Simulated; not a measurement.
# Co2Sb2, r2SCAN: a self-consistent calculation at fixed positions

Program: an electronic-structure code (development build), plane waves with its own PAW datasets. The cell is a known structure type with other elements put in, at an estimated volume. It was generated, and needn't be a real material.

## Input

Lengths are in Å, energies in eV and positions fractional. Keys for the starting density, mixing and convergence are left out.

```yaml
crystal:
  lattice:
    - [5.31476283, 2.65738141, 2.65738141]
    - [2.65738141, 5.31476283, 2.65738141]
    - [2.65738141, 2.65738141, 5.31476283]
  symmetry: { detect: false, time_reversal: true }
  atoms:
    - { symbol: Co, position: [0.0, 0.0, 0.0], spin: 3.0 }
    - { symbol: Co, position: [0.5, 0.5, 0.5], spin: 3.0 }
    - { symbol: Sb, position: [0.25, 0.25, 0.25] }
    - { symbol: Sb, position: [0.75, 0.75, 0.75] }
kpoints:
  mp_grid: { grid: [6, 6, 6], shift: [0.0, 0.0, 0.0] }
magnetization:
  spin_polarized: true
scf:
  occupations: { method: fermi_dirac }
hamiltonian:
  pseudopotentials: { kind: paw }
  xc: r2scan
basis:
  ecutwfc: 500
```

## Result

- Free energy: -23259.7541 eV per cell, -5814.9385 eV per atom (its zero depends on the PAW datasets)
- Energy extrapolated to zero smearing: -23259.7060 eV per cell
- Valence electrons: 64
- k-points at the start of the run: 112
- Spin: collinear
- Total spin moment of the cell: about 2.9 μB

Electrons near each atom are the smooth valence density's integral over a sphere (radii in Å: Co 1.39, Sb 1.40). The spheres may overlap, only waves up to 11 Å⁻¹ are summed, and the values aren't ionic charges. The spin moments are the program's own, from other spheres that don't overlap.

| Atom | Electrons | Spin moment, μB |
|---|---|---|
| Co 1 | 16.61 | 1.56 |
| Co 2 | 16.61 | 1.56 |
| Sb 3 | 13.25 | -0.05 |
| Sb 4 | 13.25 | -0.05 |

Long-wave Fourier components of the smooth valence density, as the integral over the cell of the density times exp(-iG·r), in electrons:

| h k l | d, Å | Re | Im |
|---|---|---|---|
| 0 1 1 | 3.068 | 7.40 | 0.00 |
| 1 0 1 | 3.068 | 7.40 | 0.00 |
| 1 1 0 | 3.068 | 7.40 | 0.00 |
| 2 2 2 | 3.068 | 7.40 | 0.00 |
| 1 2 1 | 2.657 | 39.5 | 0.00 |
| 1 1 2 | 2.657 | 39.5 | 0.00 |
| 2 1 1 | 2.657 | 39.2 | 0.00 |
| 0 1 -1 | 1.879 | 29.0 | 0.00 |
| 1 -1 0 | 1.879 | 28.9 | 0.00 |
| 1 0 -1 | 1.879 | 28.9 | 0.00 |
| 2 3 3 | 1.879 | 29.0 | 0.00 |
| 3 2 3 | 1.879 | 28.9 | 0.00 |
| 3 3 2 | 1.879 | 28.9 | 0.00 |
| 0 2 0 | 1.603 | 6.81 | 0.00 |

This state isn't known to be the ground state.
